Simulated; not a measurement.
# Mo2O2Ni, B3LYP5: a self-consistent calculation at fixed positions

Program: an electronic-structure code (development build), plane waves with its own PAW datasets. The cell is a known structure type with other elements put in, then strained and with its atoms displaced. It was generated, and needn't be a real material.

## Input

Lengths are in Å, energies in eV and positions fractional. Keys for the starting density, mixing and convergence are left out.

```yaml
crystal:
  lattice:
    - [2.707232, 0.111011, -0.012677]
    - [-1.257478, 2.302816, 0.033944]
    - [-1.356497, 0.818422, 7.690743]
  atoms:
    - { symbol: Mo, position: [0.200849, 0.836679, 0.631152], spin: 2.0 }
    - { symbol: Mo, position: [0.814593, 0.23627, 0.358025], spin: 2.0 }
    - { symbol: O, position: [0.37864, 0.661804, 0.12996] }
    - { symbol: O, position: [0.661897, 0.38223, 0.875547] }
    - { symbol: Ni, position: [0.017697, 0.025385, 0.991971], spin: 2.0 }
kpoints:
  mp_grid: { grid: [7, 8, 3], shift: [0, 0, 0] }
magnetization:
  spin_polarized: true
scf:
  occupations: { method: fermi_dirac }
hamiltonian:
  pseudopotentials: { kind: paw }
  xc: b3lyp5
basis:
  ecutwfc: 420
```

## Result

- Free energy: -16900.2722 eV per cell, -3380.0544 eV per atom (its zero depends on the PAW datasets)
- Energy extrapolated to zero smearing: -16900.2603 eV per cell
- Valence electrons: 58
- k-points at the start of the run: 85
- Spin: collinear
- Total spin moment of the cell: about 1.7 μB

Electrons near each atom are the smooth valence density's integral over a sphere (radii in Å: Mo 1.40, O 0.95, Ni 1.38). The spheres may overlap, only waves up to 11 Å⁻¹ are summed, and the values aren't ionic charges. The spin moments are the program's own, from other spheres that don't overlap.

| Atom | Electrons | Spin moment, μB |
|---|---|---|
| Mo 1 | 13.12 | -0.01 |
| Mo 2 | 13.14 | 0.02 |
| O 3 | 5.90 | 0.06 |
| O 4 | 5.98 | 0.09 |
| Ni 5 | 19.89 | 1.33 |

Long-wave Fourier components of the smooth valence density, as its integral over the cell times exp(-iG·r), in electrons:

| h k l | d, Å | Re | Im |
|---|---|---|---|
| 0 0 1 | 7.673 | 8.50 | 0.16 |
| 0 0 2 | 3.837 | 12.1 | 1.33 |
| 0 0 3 | 2.558 | 17.1 | 3.29 |
| 1 0 0 | 2.417 | 11.5 | -0.94 |
| 1 0 -1 | 2.376 | 1.80 | -1.10 |
| 0 1 0 | 2.334 | 10.5 | -2.04 |
| 0 1 1 | 2.315 | 2.37 | 0.57 |
| 1 -1 -1 | 2.257 | 6.01 | -0.14 |
| 1 0 1 | 2.240 | 9.47 | 0.26 |
| 1 -1 0 | 2.212 | 2.09 | -0.93 |
| 0 1 -1 | 2.159 | 9.08 | -2.83 |
| 1 0 -2 | 2.146 | 24.8 | -3.84 |
| 1 -1 -2 | 2.121 | 11.6 | -0.09 |
| 0 1 2 | 2.115 | 24.5 | -2.90 |

This state isn't known to be the ground state.
